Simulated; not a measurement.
# N6La3V, r2SCAN: a self-consistent calculation at fixed positions

Program: an electronic-structure code (development build), plane waves with its own PAW datasets. The cell is a crystal's, with a point defect. It was generated, and needn't be a real material.

## Input

Lengths are in Å, energies in eV and positions fractional. Keys for the starting density, mixing and convergence are left out.

```yaml
crystal:
  lattice:
    - [0.12356, 3.860407, -0.094289]
    - [3.948088, 0.12356, 0.0854]
    - [1.814778, 2.236035, -10.07943]
  atoms:
    - { symbol: "N", position: [0.896871, 0.40884, 0.170035] }
    - { symbol: "N", position: [0.38718, 0.907166, 0.190481] }
    - { symbol: "N", position: [0.053896, 0.565219, 0.826348] }
    - { symbol: "N", position: [0.562002, 0.069993, 0.832747] }
    - { symbol: La, position: [9.5e-05, 0.00404, 0.99398] }
    - { symbol: V, position: [0.407365, 0.41438, 0.203509] }
    - { symbol: "N", position: [0.283055, 0.303025, 0.399271] }
    - { symbol: "N", position: [0.679596, 0.684731, 0.604619] }
    - { symbol: La, position: [0.809161, 0.835098, 0.367592] }
    - { symbol: La, position: [0.176923, 0.151336, 0.641429] }
kpoints:
  mp_grid: { grid: [5, 5, 2], shift: [0.0, 0.5, 0.0] }
magnetization:
  spin_polarized: false
scf:
  occupations: { method: fermi_dirac }
  lower_state_search: "off"
hamiltonian:
  pseudopotentials: { kind: paw }
  xc: r2scan
basis:
  ecutwfc: 500
```

## Result

- Free energy: -24025.9392 eV per cell, -2402.5939 eV per atom (its zero depends on the PAW datasets)
- Energy extrapolated to zero smearing: -24025.8440 eV per cell
- Valence electrons: 76
- k-points at the start of the run: 26
- Spin: not polarised

Electrons near each atom are the smooth valence density's integral over a sphere (radii in Å: N 1.02, La 1.40, V 1.40). The spheres may overlap, only waves up to 11 Å⁻¹ are summed, and the values aren't ionic charges.

| Atom | Electrons |
|---|---|
| N 1 | 4.93 |
| N 2 | 4.91 |
| N 3 | 4.42 |
| N 4 | 4.48 |
| La 5 | 8.27 |
| V 6 | 13.18 |
| N 7 | 4.79 |
| N 8 | 4.58 |
| La 9 | 8.28 |
| La 10 | 8.18 |

Long-wave Fourier components of the smooth valence density, as its integral over the cell times exp(-iG·r), in electrons:

| h k l | d, Å | Re | Im |
|---|---|---|---|
| 0 0 1 | 10.058 | 1.52 | -11.2 |
| 0 0 2 | 5.029 | -11.9 | -4.66 |
| 0 1 0 | 3.900 | 0.89 | -4.97 |
| 0 1 1 | 3.833 | -0.33 | 5.86 |
| 1 0 1 | 3.818 | 0.65 | 6.67 |
| 1 0 0 | 3.747 | -0.13 | -5.26 |
| 0 1 -1 | 3.467 | 3.41 | -9.48 |
| 1 0 2 | 3.415 | 5.57 | 9.13 |
| 0 0 3 | 3.353 | -5.77 | 6.90 |
| 0 1 2 | 3.330 | 5.44 | 8.53 |
| 1 0 -1 | 3.269 | 5.11 | -8.14 |
| 0 1 -2 | 2.881 | 10.4 | -1.55 |
| 1 0 3 | 2.855 | 11.4 | -2.89 |
| 1 1 1 | 2.848 | 12.5 | -2.52 |

This state isn't known to be the ground state.
